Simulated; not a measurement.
# FeF6Rb2Na, PBE: a self-consistent calculation at fixed positions

Program: an electronic-structure code (development build), plane waves with its own PAW datasets. The cell is strained, with displaced atoms. It was generated, and needn't be a real material.

## Input

Lengths are in Å, energies in eV and positions fractional. Keys for the starting density, mixing and convergence are left out.

```yaml
crystal:
  lattice:
    - [-0.079305, 4.259321, 4.301603]
    - [4.117177, 0.106245, 4.116053]
    - [4.227173, 4.183766, -0.00375]
  atoms:
    - { symbol: Fe, position: [0.008723, 0.003505, 0.991639] }
    - { symbol: F, position: [0.765227, 0.227157, 0.23171] }
    - { symbol: F, position: [0.23627, 0.775719, 0.214794] }
    - { symbol: F, position: [0.227583, 0.762226, 0.784742] }
    - { symbol: F, position: [0.762576, 0.235502, 0.773173] }
    - { symbol: F, position: [0.22857, 0.235062, 0.763099] }
    - { symbol: F, position: [0.781396, 0.760947, 0.22592] }
    - { symbol: Rb, position: [0.263234, 0.242834, 0.252462] }
    - { symbol: Rb, position: [0.748971, 0.736986, 0.766195] }
    - { symbol: Na, position: [0.496272, 0.495245, 0.502246] }
kpoints:
  mp_grid: { grid: [4, 4, 4], shift: [0.5, 0.5, 0.0] }
magnetization:
  spin_polarized: false
scf:
  occupations: { method: fermi_dirac }
  lower_state_search: "off"
hamiltonian:
  pseudopotentials: { kind: paw }
  xc: pbe
basis:
  ecutwfc: 420
```

## Result

- Free energy: -17359.9762 eV per cell, -1735.9976 eV per atom (its zero depends on the PAW datasets)
- Energy extrapolated to zero smearing: -17359.8428 eV per cell
- Valence electrons: 85
- k-points at the start of the run: 32
- Spin: not polarised

Electrons near each atom are the smooth valence density's integral over a sphere (radii in Å: Fe 1.40, F 0.96, Rb 1.40, Na 1.40). The spheres may overlap, only waves up to 11 Å⁻¹ are summed, and the values aren't ionic charges.

| Atom | Electrons |
|---|---|
| Fe 1 | 16.46 |
| F 2 | 6.70 |
| F 3 | 6.71 |
| F 4 | 6.71 |
| F 5 | 6.70 |
| F 6 | 6.71 |
| F 7 | 6.69 |
| Rb 8 | 7.48 |
| Rb 9 | 7.48 |
| Na 10 | 8.44 |

Long-wave Fourier components of the smooth valence density, as its integral over the cell times exp(-iG·r), in electrons:

| h k l | d, Å | Re | Im |
|---|---|---|---|
| 1 0 0 | 4.976 | 10.1 | -0.88 |
| 0 0 1 | 4.857 | 12.4 | 0.80 |
| 1 1 1 | 4.854 | 11.6 | -0.58 |
| 0 1 0 | 4.691 | 9.62 | -0.55 |
| 0 1 1 | 4.208 | 21.7 | 1.31 |
| 1 1 0 | 4.205 | 21.6 | -0.36 |
| 1 0 1 | 4.165 | 21.7 | 0.33 |
| 1 0 -1 | 3.044 | 16.2 | -1.26 |
| 2 1 1 | 3.026 | 16.0 | -0.73 |
| 1 1 2 | 2.974 | 16.2 | 0.31 |
| 1 -1 0 | 2.948 | 15.4 | -2.02 |
| 1 2 1 | 2.909 | 15.4 | -0.82 |
| 0 1 -1 | 2.897 | 15.3 | 2.34 |
| 2 1 0 | 2.595 | 2.33 | -1.56 |

This state isn't known to be the ground state.
